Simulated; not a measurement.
# S2Tl4, PBE: a self-consistent calculation at fixed positions

Program: an electronic-structure code (development build), plane waves with its own PAW datasets. The cell is disordered. It was generated, and needn't be a real material.

## Input

Lengths are in Å, energies in eV and positions fractional. Keys for the starting density, mixing and convergence are left out.

```yaml
crystal:
  lattice:
    - [5.589709, 0.166479, 0.277592]
    - [0.276467, 6.820503, -0.04199]
    - [-0.470419, -1.01962, 7.510119]
  atoms:
    - { symbol: S, position: [0.794179, 0.466427, 0.708646] }
    - { symbol: S, position: [0.838326, 0.031682, 0.064035] }
    - { symbol: Tl, position: [0.346982, 0.976485, 0.300667] }
    - { symbol: Tl, position: [0.317633, 0.25641, 0.892465] }
    - { symbol: Tl, position: [0.859097, 0.943883, 0.614822] }
    - { symbol: Tl, position: [0.827626, 0.550142, 0.191589] }
kpoints:
  mp_grid: { grid: [3, 3, 3], shift: [0.0, 0.5, 0.5] }
magnetization:
  spin_polarized: false
scf:
  occupations: { method: fermi_dirac }
  lower_state_search: "off"
hamiltonian:
  pseudopotentials: { kind: paw }
  xc: pbe
basis:
  ecutwfc: 420
```

## Result

- Free energy: -47579.6186 eV per cell, -7929.9364 eV per atom (its zero depends on the PAW datasets)
- Energy extrapolated to zero smearing: -47579.5612 eV per cell
- Valence electrons: 64
- k-points at the start of the run: 14
- Spin: not polarised

Electrons near each atom are the smooth valence density's integral over a sphere (radii in Å: S 1.32, Tl 1.40). The spheres may overlap, only waves up to 11 Å⁻¹ are summed, and the values aren't ionic charges.

| Atom | Electrons |
|---|---|
| S 1 | 4.97 |
| S 2 | 5.01 |
| Tl 3 | 11.10 |
| Tl 4 | 11.09 |
| Tl 5 | 11.09 |
| Tl 6 | 11.09 |

Long-wave Fourier components of the smooth valence density, as its integral over the cell times exp(-iG·r), in electrons:

| h k l | d, Å | Re | Im |
|---|---|---|---|
| 0 0 1 | 7.516 | 4.47 | -3.59 |
| 0 1 0 | 6.741 | 10.4 | -4.39 |
| 1 0 0 | 5.585 | 5.29 | 8.38 |
| 0 1 -1 | 5.415 | -17.8 | -9.65 |
| 0 1 1 | 4.697 | 0.34 | -10.9 |
| 1 0 -1 | 4.498 | -0.96 | -7.20 |
| 1 0 1 | 4.468 | -3.95 | -1.76 |
| 1 1 0 | 4.452 | -13.6 | -3.00 |
| 1 -1 0 | 4.164 | 7.93 | -14.0 |
| 1 1 -1 | 4.009 | 9.43 | -4.65 |
| 1 -1 1 | 3.776 | -6.50 | 11.6 |
| 0 0 2 | 3.758 | -10.6 | -5.06 |
| 1 1 1 | 3.674 | -22.1 | 5.61 |
| 1 -1 -1 | 3.521 | 13.0 | -16.5 |

This state isn't known to be the ground state.
